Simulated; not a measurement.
# Ir2O4, LDA +U with spin-orbit coupling: a self-consistent calculation at fixed positions

Program: an electronic-structure code (development build), plane waves with its own PAW datasets. The cell is a known structure type with other elements put in, at an estimated volume. It was generated, and needn't be a real material.

## Input

Lengths are in Å, energies in eV and positions fractional. Keys for the starting density, mixing and convergence are left out.

```yaml
crystal:
  lattice:
    - [4.57646709, 0.0, 0.0]
    - [0.0, 4.57646709, 0.0]
    - [0.0, 0.0, 3.00834831]
  atoms:
    - { symbol: Ir, position: [0.0, 0.0, 0.0] }
    - { symbol: Ir, position: [0.5, 0.5, 0.5] }
    - { symbol: O, position: [0.304, 0.304, 0.0] }
    - { symbol: O, position: [0.696, 0.696, 0.0] }
    - { symbol: O, position: [0.804, 0.196, 0.5] }
    - { symbol: O, position: [0.196, 0.804, 0.5] }
kpoints:
  mp_grid: { grid: [4, 4, 6], shift: [0.0, 0.0, 0.5] }
magnetization:
  noncollinear: true
  spin_orbit: true
scf:
  occupations: { method: fermi_dirac }
hamiltonian:
  pseudopotentials: { kind: paw_fr }
  xc: lda
  hubbard:
    projectors: all-electron-ortho-atomic
    sites: [{ species: Ir, l: d, u_eff: 2.72 }]
basis:
  ecutwfc: 420
```

## Result

- Free energy: -25600.3522 eV per cell, -4266.7254 eV per atom (its zero depends on the PAW datasets)
- Energy extrapolated to zero smearing: -25600.3088 eV per cell
- Valence electrons: 58
- k-points at the start of the run: 18
- Spin: spinor wavefunctions, with every site's spin moment under 0.01 μB

Electrons near each atom are the smooth valence density's integral over a sphere (radii in Å: Ir 1.40, O 0.95). The spheres may overlap, only waves up to 11 Å⁻¹ are summed, and the values aren't ionic charges.

| Atom | Electrons |
|---|---|
| Ir 1 | 16.74 |
| Ir 2 | 16.74 |
| O 3 | 5.77 |
| O 4 | 5.77 |
| O 5 | 5.77 |
| O 6 | 5.77 |

Eigenvalues of the Hubbard occupation matrices (spin and orbital together):

- Ir 1 5d: 0.41 0.41 0.43 0.43 0.79 0.79 0.93 0.93 0.98 0.98
- Ir 2 5d: 0.41 0.41 0.43 0.43 0.79 0.79 0.93 0.93 0.98 0.98

Long-wave Fourier components of the smooth valence density, as its integral over the cell times exp(-iG·r), in electrons:

| h k l | d, Å | Re | Im |
|---|---|---|---|
| 1 1 0 | 3.236 | 22.9 | 0.00 |
| 1 -1 0 | 3.236 | 22.9 | 0.00 |
| 0 1 1 | 2.514 | 11.0 | 0.00 |
| 0 1 -1 | 2.514 | 11.0 | 0.00 |
| 1 0 1 | 2.514 | 11.0 | 0.00 |
| 1 0 -1 | 2.514 | 11.0 | 0.00 |
| 0 2 0 | 2.288 | 3.44 | 0.00 |
| 2 0 0 | 2.288 | 3.44 | 0.00 |
| 1 1 1 | 2.203 | -11.9 | 0.00 |
| 1 1 -1 | 2.203 | -11.9 | 0.00 |
| 1 -1 1 | 2.203 | 11.9 | 0.00 |
| 1 -1 -1 | 2.203 | 11.9 | 0.00 |
| 1 2 0 | 2.047 | 7.31 | 0.00 |
| 1 -2 0 | 2.047 | -7.31 | 0.00 |

This state isn't known to be the ground state.
